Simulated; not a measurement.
# CdTe, a composed functional: a self-consistent calculation at fixed positions

Program: an electronic-structure code (development build), plane waves with its own PAW datasets. The cell is a known structure type with other elements put in, at an estimated volume. It was generated, and needn't be a real material.

## Input

Lengths are in Å, energies in eV and positions fractional. Keys for the starting density, mixing and convergence are left out.

```yaml
crystal:
  lattice:
    - [0.0, 3.043307, 3.043307]
    - [3.043307, 0.0, 3.043307]
    - [3.043307, 3.043307, 0.0]
  atoms:
    - { symbol: Cd, position: [0.0, 0.0, 0.0] }
    - { symbol: Te, position: [0.5, 0.5, 0.5] }
kpoints:
  mp_grid: { grid: [5, 5, 5], shift: [0.0, 0.0, 0.0] }
magnetization:
  spin_polarized: false
scf:
  occupations: { method: methfessel_paxton, width: 0.0427 }
  lower_state_search: "off"
hamiltonian:
  pseudopotentials: { kind: paw }
  xc: { exchange: b88, correlation: lyp }
basis:
  ecutwfc: 420
```

## Result

- Free energy: -15267.7369 eV per cell, -7633.8684 eV per atom (its zero depends on the PAW datasets)
- Energy extrapolated to zero smearing: -15267.7366 eV per cell
- Valence electrons: 36
- k-points at the start of the run: 10
- Spin: not polarised

Electrons near each atom are the smooth valence density's integral over a sphere (radii in Å: Cd 1.40, Te 1.40). The spheres may overlap, only waves up to 11 Å⁻¹ are summed, and the values aren't ionic charges.

| Atom | Electrons |
|---|---|
| Cd 1 | 18.64 |
| Te 2 | 14.16 |

Long-wave Fourier components of the smooth valence density, as its integral over the cell times exp(-iG·r), in electrons:

| h k l | d, Å | Re | Im |
|---|---|---|---|
| 0 0 1 | 3.514 | 4.07 | 0.00 |
| 0 1 0 | 3.514 | 4.07 | 0.00 |
| 1 0 0 | 3.514 | 4.07 | 0.00 |
| 1 1 1 | 3.514 | 4.07 | 0.00 |
| 0 1 1 | 3.043 | 23.1 | 0.00 |
| 1 0 1 | 3.043 | 23.1 | 0.00 |
| 1 1 0 | 3.043 | 23.1 | 0.00 |
| 0 1 -1 | 2.152 | 16.6 | 0.00 |
| 1 0 -1 | 2.152 | 16.6 | 0.00 |
| 1 1 2 | 2.152 | 16.6 | 0.00 |
| 1 2 1 | 2.152 | 16.6 | 0.00 |
| 1 -1 0 | 2.152 | 16.6 | 0.00 |
| 2 1 1 | 2.152 | 16.6 | 0.00 |
| 0 1 2 | 1.835 | 2.99 | 0.00 |

This state isn't known to be the ground state.
